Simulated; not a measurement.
# Y2Cr2O8, a composed functional: a self-consistent calculation at fixed positions

Program: an electronic-structure code (development build), plane waves with its own PAW datasets. The cell is strained, with displaced atoms. It was generated, and needn't be a real material.

## Input

Lengths are in Å, energies in eV and positions fractional. Keys for the starting density, mixing and convergence are left out.

```yaml
crystal:
  lattice:
    - [-3.639891, 3.681255, 3.219401]
    - [3.611756, -3.632352, 3.131752]
    - [3.605642, 3.598103, -3.163763]
  atoms:
    - { symbol: "Y", position: [0.990133, 0.987559, 0.982977] }
    - { symbol: "Y", position: [0.739373, 0.246617, 0.495594] }
    - { symbol: Cr, position: [0.499435, 0.492032, 0.011859] }
    - { symbol: Cr, position: [0.25954, 0.754407, 0.510743] }
    - { symbol: O, position: [0.558396, 0.363032, 0.199902] }
    - { symbol: O, position: [0.095044, 0.419377, 0.32243] }
    - { symbol: O, position: [0.173204, 0.350905, 0.833884] }
    - { symbol: O, position: [0.093497, 0.772942, 0.703265] }
    - { symbol: O, position: [0.251723, 0.900141, 0.308349] }
    - { symbol: O, position: [0.66657, 0.471689, 0.825362] }
    - { symbol: O, position: [0.592691, 0.909476, 0.682787] }
    - { symbol: O, position: [0.653021, 0.87077, 0.185112] }
kpoints:
  mp_grid: { grid: [4, 4, 4], shift: [0.0, 0.0, 0.0] }
magnetization:
  spin_polarized: false
scf:
  occupations: { method: fermi_dirac }
  lower_state_search: "off"
hamiltonian:
  pseudopotentials: { kind: paw }
  xc: { exchange: slater, correlation: none }
basis:
  ecutwfc: 420
```

## Result

- Free energy: -18162.2304 eV per cell, -1513.5192 eV per atom (its zero depends on the PAW datasets)
- Energy extrapolated to zero smearing: -18162.0753 eV per cell
- Valence electrons: 98
- k-points at the start of the run: 36
- Spin: not polarised

Electrons near each atom are the smooth valence density's integral over a sphere (radii in Å: Y 1.40, Cr 1.40, O 0.95). The spheres may overlap, only waves up to 11 Å⁻¹ are summed, and the values aren't ionic charges.

| Atom | Electrons |
|---|---|
| Y 1 | 8.76 |
| Y 2 | 8.87 |
| Cr 3 | 16.43 |
| Cr 4 | 16.56 |
| O 5 | 5.76 |
| O 6 | 5.69 |
| O 7 | 5.70 |
| O 8 | 5.65 |
| O 9 | 5.66 |
| O 10 | 5.64 |
| O 11 | 5.72 |
| O 12 | 5.59 |

Long-wave Fourier components of the smooth valence density, as its integral over the cell times exp(-iG·r), in electrons:

| h k l | d, Å | Re | Im |
|---|---|---|---|
| 1 -1 0 | 5.149 | -3.16 | -0.14 |
| 0 0 1 | 5.101 | 0.88 | 0.12 |
| 1 0 0 | 4.822 | -8.98 | -5.50 |
| 1 0 -1 | 4.788 | -6.02 | 3.94 |
| 0 1 -1 | 4.749 | -5.65 | -7.87 |
| 0 1 0 | 4.747 | -6.64 | 7.23 |
| 1 -1 1 | 3.639 | 39.8 | 0.10 |
| 1 -1 -1 | 3.608 | 38.0 | -2.24 |
| 1 1 -1 | 3.175 | 1.72 | 1.62 |
| 2 -1 0 | 2.922 | -6.65 | 11.0 |
| 2 -1 -1 | 2.907 | -12.2 | -11.1 |
| 1 0 1 | 2.896 | -7.09 | 12.3 |
| 1 -2 1 | 2.881 | -10.3 | -7.54 |
| 1 0 -2 | 2.874 | -9.86 | -12.6 |

This state isn't known to be the ground state.
